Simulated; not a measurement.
# Ni4C2S2, LDA with spin-orbit coupling: a self-consistent calculation at fixed positions

Program: an electronic-structure code (development build), plane waves with its own PAW datasets. The cell is a known structure type with other elements put in, at an estimated volume. It was generated, and needn't be a real material.

## Input

Lengths are in Å, energies in eV and positions fractional. Keys for the starting density, mixing and convergence are left out.

```yaml
crystal:
  lattice:
    - [1.539099, 2.665796, 0.0]
    - [-1.539099, 2.665796, 0.0]
    - [0.0, 0.0, 10.740129]
  atoms:
    - { symbol: Ni, position: [0.33333, 0.33334, 0.099], spin: 2, spin_axis: [0.0, 0.0, 1.0] }
    - { symbol: Ni, position: [0.66666, 0.66667, 0.599], spin: 2, spin_axis: [0.0, 0.0, 1.0] }
    - { symbol: Ni, position: [0.33333, 0.33334, 0.401], spin: 2, spin_axis: [0.0, 0.0, 1.0] }
    - { symbol: Ni, position: [0.66667, 0.66667, 0.901], spin: 2, spin_axis: [0.0, 0.0, 1.0] }
    - { symbol: C, position: [0.0, 0.0, 0.0] }
    - { symbol: C, position: [0.0, 0.0, 0.5] }
    - { symbol: S, position: [0.66667, 0.66666, 0.25] }
    - { symbol: S, position: [0.33334, 0.33333, 0.75] }
kpoints:
  mp_grid: { grid: [7, 7, 2], shift: [0.0, 0.0, 0.0] }
magnetization:
  noncollinear: true
  spin_orbit: true
scf:
  occupations: { method: fermi_dirac, width: 0.0808 }
hamiltonian:
  pseudopotentials: { kind: paw_fr }
  xc: lda
basis:
  ecutwfc: 420
```

## Result

- Free energy: -25316.5163 eV per cell, -3164.5645 eV per atom (its zero depends on the PAW datasets)
- Energy extrapolated to zero smearing: -25316.4652 eV per cell
- Valence electrons: 92
- k-points at the start of the run: 16
- Spin: spinor wavefunctions, with every site's spin moment under 0.01 μB

Electrons near each atom are the smooth valence density's integral over a sphere (radii in Å: Ni 1.38, C 1.06, S 1.32). The spheres may overlap, only waves up to 11 Å⁻¹ are summed, and the values aren't ionic charges.

| Atom | Electrons |
|---|---|
| Ni 1 | 17.98 |
| Ni 2 | 17.98 |
| Ni 3 | 17.98 |
| Ni 4 | 17.98 |
| C 5 | 3.59 |
| C 6 | 3.59 |
| S 7 | 5.44 |
| S 8 | 5.44 |

Long-wave Fourier components of the smooth valence density, as its integral over the cell times exp(-iG·r), in electrons:

| h k l | d, Å | Re | Im |
|---|---|---|---|
| 0 0 2 | 5.370 | 18.4 | 0.00 |
| 0 0 4 | 2.685 | -32.4 | 0.00 |
| 0 1 0 | 2.666 | -23.6 | 0.00 |
| 1 0 0 | 2.666 | -23.6 | 0.00 |
| 1 1 0 | 2.666 | -23.6 | 0.00 |
| 0 1 1 | 2.587 | -22.0 | 0.00 |
| 0 1 -1 | 2.587 | 22.0 | 0.00 |
| 1 0 1 | 2.587 | -22.0 | 0.00 |
| 1 0 -1 | 2.587 | 22.0 | 0.00 |
| 1 1 1 | 2.587 | 22.0 | 0.00 |
| 1 1 -1 | 2.587 | -22.0 | 0.00 |
| 0 1 2 | 2.388 | -2.84 | 0.00 |
| 0 1 -2 | 2.388 | -2.84 | 0.00 |
| 1 0 2 | 2.388 | -2.84 | 0.00 |

This state isn't known to be the ground state.
